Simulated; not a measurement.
# Cu2Ba2Te5Y2, PBE: a self-consistent calculation at fixed positions

Program: an electronic-structure code (development build), plane waves with its own PAW datasets. The cell is a crystal's, with a point defect. It was generated, and needn't be a real material.

## Input

Lengths are in Å, energies in eV and positions fractional. Keys for the starting density, mixing and convergence are left out.

```yaml
crystal:
  lattice:
    - [4.438733, -0.040983, 0.135423]
    - [2.28784, -7.546718, -0.164186]
    - [-0.347311, -0.355967, -11.381385]
  atoms:
    - { symbol: Cu, position: [0.448318, 0.073572, 0.718399] }
    - { symbol: Cu, position: [0.521332, 0.926807, 0.258454] }
    - { symbol: Ba, position: [0.69514, 0.494142, 0.737711] }
    - { symbol: Ba, position: [0.244182, 0.519985, 0.259056] }
    - { symbol: Te, position: [0.42775, 0.285285, 0.950274] }
    - { symbol: Te, position: [0.654617, 0.702429, 0.082656] }
    - { symbol: Te, position: [0.357341, 0.29504, 0.553944] }
    - { symbol: "Y", position: [0.00265, 0.004192, 0.000869] }
    - { symbol: "Y", position: [0.033593, 0.991081, 0.48371] }
    - { symbol: Te, position: [0.077693, 0.866708, 0.774347] }
    - { symbol: Te, position: [0.926391, 0.149062, 0.260115] }
kpoints:
  mp_grid: { grid: [4, 3, 2], shift: [0.0, 0.5, 0.0] }
magnetization:
  spin_polarized: false
scf:
  occupations: { method: fermi_dirac }
  lower_state_search: "off"
hamiltonian:
  pseudopotentials: { kind: paw }
  xc: pbe
basis:
  ecutwfc: 420
```

## Result

- Free energy: -67756.8642 eV per cell, -6159.7149 eV per atom (its zero depends on the PAW datasets)
- Energy extrapolated to zero smearing: -67756.8346 eV per cell
- Valence electrons: 160
- k-points at the start of the run: 14
- Spin: not polarised

Electrons near each atom are the smooth valence density's integral over a sphere (radii in Å: Cu 1.40, Ba 1.40, Te 1.40, Y 1.40). The spheres may overlap, only waves up to 11 Å⁻¹ are summed, and the values aren't ionic charges.

| Atom | Electrons |
|---|---|
| Cu 1 | 18.40 |
| Cu 2 | 18.27 |
| Ba 3 | 7.35 |
| Ba 4 | 7.37 |
| Te 5 | 14.19 |
| Te 6 | 14.21 |
| Te 7 | 14.24 |
| Y 8 | 8.80 |
| Y 9 | 8.74 |
| Te 10 | 14.22 |
| Te 11 | 14.26 |

Long-wave Fourier components of the smooth valence density, as its integral over the cell times exp(-iG·r), in electrons:

| h k l | d, Å | Re | Im |
|---|---|---|---|
| 0 0 1 | 11.349 | 9.02 | 0.55 |
| 0 1 0 | 7.514 | 41.9 | -14.2 |
| 0 1 1 | 6.455 | 5.88 | 13.5 |
| 0 1 -1 | 6.091 | -15.6 | 14.4 |
| 0 0 2 | 5.674 | -28.5 | -9.90 |
| 0 1 2 | 4.672 | -19.8 | -8.13 |
| 0 1 -2 | 4.397 | -28.8 | -17.3 |
| 1 1 0 | 4.276 | -10.5 | 6.72 |
| 1 0 0 | 4.227 | -23.3 | -9.86 |
| 1 0 -1 | 4.064 | -20.8 | 17.4 |
| 1 1 -1 | 4.057 | 20.7 | -5.86 |
| 1 1 1 | 3.947 | -15.5 | -2.91 |
| 1 0 1 | 3.865 | 13.5 | 8.54 |
| 0 0 3 | 3.783 | 11.8 | 8.77 |

This state isn't known to be the ground state.
